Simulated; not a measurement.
# Ge3Mg6, a composed functional: a self-consistent calculation at fixed positions

Program: an electronic-structure code (development build), plane waves with its own PAW datasets. The cell is a slab in vacuum. It was generated, and needn't be a real material.

## Input

Lengths are in Å, energies in eV and positions fractional. Keys for the starting density, mixing and convergence are left out.

```yaml
crystal:
  lattice:
    - [4.414255, 0.0, 0.0]
    - [-2.142293, 3.982689, 0.0]
    - [0.0, 0.0, 23.275428]
  atoms:
    - { symbol: Ge, position: [0.84099, 0.141553, 0.080027] }
    - { symbol: Ge, position: [0.44371, 0.400073, 0.24505] }
    - { symbol: Ge, position: [0.114196, 0.785827, 0.403585] }
    - { symbol: Mg, position: [0.451452, 0.493191, 0.111366] }
    - { symbol: Mg, position: [0.135864, 0.78048, 0.274054] }
    - { symbol: Mg, position: [0.817528, 0.133207, 0.44422] }
    - { symbol: Mg, position: [0.185459, 0.83914, 0.040862] }
    - { symbol: Mg, position: [0.847047, 0.153748, 0.187685] }
    - { symbol: Mg, position: [0.509904, 0.407588, 0.366741] }
kpoints:
  mp_grid: { grid: [5, 5, 1], shift: [0.0, 0.0, 0.0] }
magnetization:
  spin_polarized: false
scf:
  occupations: { method: fermi_dirac, width: 0.0567 }
  lower_state_search: "off"
hamiltonian:
  pseudopotentials: { kind: paw }
  xc: { exchange: r2scan, correlation: pbe }
basis:
  ecutwfc: 500
```

## Result

- Free energy: -24466.2278 eV per cell, -2718.4698 eV per atom (its zero depends on the PAW datasets)
- Energy extrapolated to zero smearing: -24466.2240 eV per cell
- Valence electrons: 102
- k-points at the start of the run: 13
- Spin: not polarised

Electrons near each atom are the smooth valence density's integral over a sphere (radii in Å: Ge 1.40, Mg 1.40). The spheres may overlap, only waves up to 11 Å⁻¹ are summed, and the values aren't ionic charges.

| Atom | Electrons |
|---|---|
| Ge 1 | 13.17 |
| Ge 2 | 13.07 |
| Ge 3 | 13.05 |
| Mg 4 | 8.95 |
| Mg 5 | 8.88 |
| Mg 6 | 8.78 |
| Mg 7 | 8.81 |
| Mg 8 | 8.92 |
| Mg 9 | 8.93 |

Long-wave Fourier components of the smooth valence density, as its integral over the cell times exp(-iG·r), in electrons:

| h k l | d, Å | Re | Im |
|---|---|---|---|
| 0 0 1 | 23.275 | 4.67 | -67.2 |
| 0 0 2 | 11.638 | -1.21 | -1.94 |
| 0 0 3 | 7.758 | 3.19 | -28.9 |
| 0 0 4 | 5.819 | -5.98 | -1.33 |
| 0 0 5 | 4.655 | 6.40 | -29.3 |
| 0 1 0 | 3.983 | 1.42 | -7.02 |
| 0 1 1 | 3.926 | -3.80 | -0.54 |
| 0 1 -1 | 3.926 | 9.53 | -11.9 |
| 1 0 0 | 3.888 | 4.64 | -3.22 |
| 0 0 6 | 3.879 | -36.6 | -9.98 |
| 1 0 1 | 3.834 | -5.49 | 4.12 |
| 1 0 -1 | 3.834 | 2.41 | -0.29 |
| 1 -1 0 | 3.834 | 0.81 | -2.99 |
| 1 -1 1 | 3.783 | -2.60 | 6.82 |

This state isn't known to be the ground state.
